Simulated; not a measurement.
# Na2F22Zr4Pd2, PBE: a self-consistent calculation at fixed positions

Program: an electronic-structure code (development build), plane waves with its own PAW datasets. The cell is strained, with displaced atoms. It was generated, and needn't be a real material.

## Input

Lengths are in Å, energies in eV and positions fractional. Keys for the starting density, mixing and convergence are left out.

```yaml
crystal:
  lattice:
    - [5.72768, -1.968065, 4.857983]
    - [-0.816617, 5.514779, -0.040337]
    - [-9.928447, -1.8925, 4.72318]
  atoms:
    - { symbol: Na, position: [0.005137, 0.008469, 0.00338] }
    - { symbol: Na, position: [0.499944, 0.991781, 0.507174] }
    - { symbol: F, position: [0.483172, 0.759023, 0.127074] }
    - { symbol: F, position: [0.974874, 0.742967, 0.626576] }
    - { symbol: F, position: [0.016392, 0.255622, 0.366527] }
    - { symbol: F, position: [0.518056, 0.250917, 0.865738] }
    - { symbol: F, position: [0.756315, 0.505464, 0.248392] }
    - { symbol: F, position: [0.248996, 0.495135, 0.744227] }
    - { symbol: F, position: [0.81505, 0.213464, 0.111703] }
    - { symbol: F, position: [0.315268, 0.210241, 0.609673] }
    - { symbol: F, position: [0.691722, 0.794202, 0.384004] }
    - { symbol: F, position: [0.190705, 0.794184, 0.890974] }
    - { symbol: Zr, position: [0.48514, 0.507974, 0.248767] }
    - { symbol: Zr, position: [0.986464, 0.508798, 0.750053] }
    - { symbol: Zr, position: [0.006407, 0.501847, 0.241299] }
    - { symbol: Zr, position: [0.521198, 0.500997, 0.744907] }
    - { symbol: Pd, position: [0.501452, 0.992817, 0.998102] }
    - { symbol: Pd, position: [0.006138, 0.0089, 0.502837] }
    - { symbol: F, position: [0.173995, 0.327046, 0.168615] }
    - { symbol: F, position: [0.669155, 0.326668, 0.666534] }
    - { symbol: F, position: [0.335056, 0.6679, 0.331991] }
    - { symbol: F, position: [0.838017, 0.664331, 0.832307] }
    - { symbol: F, position: [0.400939, 0.225007, 0.103878] }
    - { symbol: F, position: [0.905765, 0.219545, 0.599147] }
    - { symbol: F, position: [0.099546, 0.778599, 0.397594] }
    - { symbol: F, position: [0.591113, 0.783267, 0.893568] }
    - { symbol: F, position: [0.473949, 0.26149, 0.368696] }
    - { symbol: F, position: [0.975244, 0.265533, 0.857294] }
    - { symbol: F, position: [0.019894, 0.73999, 0.134206] }
    - { symbol: F, position: [0.523501, 0.738203, 0.636153] }
kpoints:
  mp_grid: { grid: [3, 4, 2], shift: [0.0, 0.0, 0.0] }
magnetization:
  spin_polarized: false
scf:
  occupations: { method: fermi_dirac }
  lower_state_search: "off"
hamiltonian:
  pseudopotentials: { kind: paw }
  xc: pbe
total_charge: -1
basis:
  ecutwfc: 420
```

## Result

- Free energy: -51459.1623 eV per cell, -1715.3054 eV per atom (its zero depends on the PAW datasets)
- Energy extrapolated to zero smearing: -51458.9368 eV per cell
- Valence electrons: 257
- k-points at the start of the run: 14
- Spin: not polarised

Electrons near each atom are the smooth valence density's integral over a sphere (radii in Å: Na 1.40, F 0.96, Zr 1.40, Pd 1.40). The spheres may overlap, only waves up to 11 Å⁻¹ are summed, and the values aren't ionic charges.

| Atom | Electrons |
|---|---|
| Na 1 | 8.46 |
| Na 2 | 8.52 |
| F 3 | 6.79 |
| F 4 | 6.79 |
| F 5 | 6.77 |
| F 6 | 6.77 |
| F 7 | 6.82 |
| F 8 | 6.79 |
| F 9 | 6.83 |
| F 10 | 6.81 |
| F 11 | 6.80 |
| F 12 | 6.80 |
| Zr 13 | 10.84 |
| Zr 14 | 11.02 |
| Zr 15 | 11.15 |
| Zr 16 | 11.00 |
| Pd 17 | 17.40 |
| Pd 18 | 17.32 |
| F 19 | 6.80 |
| F 20 | 6.80 |
| F 21 | 6.79 |
| F 22 | 6.81 |
| F 23 | 6.78 |
| F 24 | 6.77 |
| F 25 | 6.76 |
| F 26 | 6.78 |
| F 27 | 6.76 |
| F 28 | 6.81 |
| F 29 | 6.83 |
| F 30 | 6.83 |

Long-wave Fourier components of the smooth valence density, as its integral over the cell times exp(-iG·r), in electrons:

| h k l | d, Å | Re | Im |
|---|---|---|---|
| 0 0 1 | 10.263 | -0.40 | 0.70 |
| 1 0 -1 | 6.964 | -10.6 | 1.23 |
| 1 0 0 | 6.660 | 0.22 | -0.08 |
| 1 -1 0 | 5.179 | -0.67 | 0.73 |
| 1 0 -2 | 5.152 | -0.48 | -1.23 |
| 0 0 2 | 5.131 | -9.34 | -3.32 |
| 0 1 0 | 5.098 | -5.47 | 0.36 |
| 0 1 -1 | 4.960 | -0.22 | 1.12 |
| 1 -1 -1 | 4.841 | -27.0 | 1.28 |
| 1 0 1 | 4.797 | -25.7 | -0.68 |
| 1 -1 1 | 4.433 | -15.4 | -1.25 |
| 0 1 1 | 4.253 | 0.84 | 1.50 |
| 0 1 -2 | 4.022 | 110 | -1.01 |
| 1 -1 -2 | 3.862 | -0.45 | 2.25 |

This state isn't known to be the ground state.
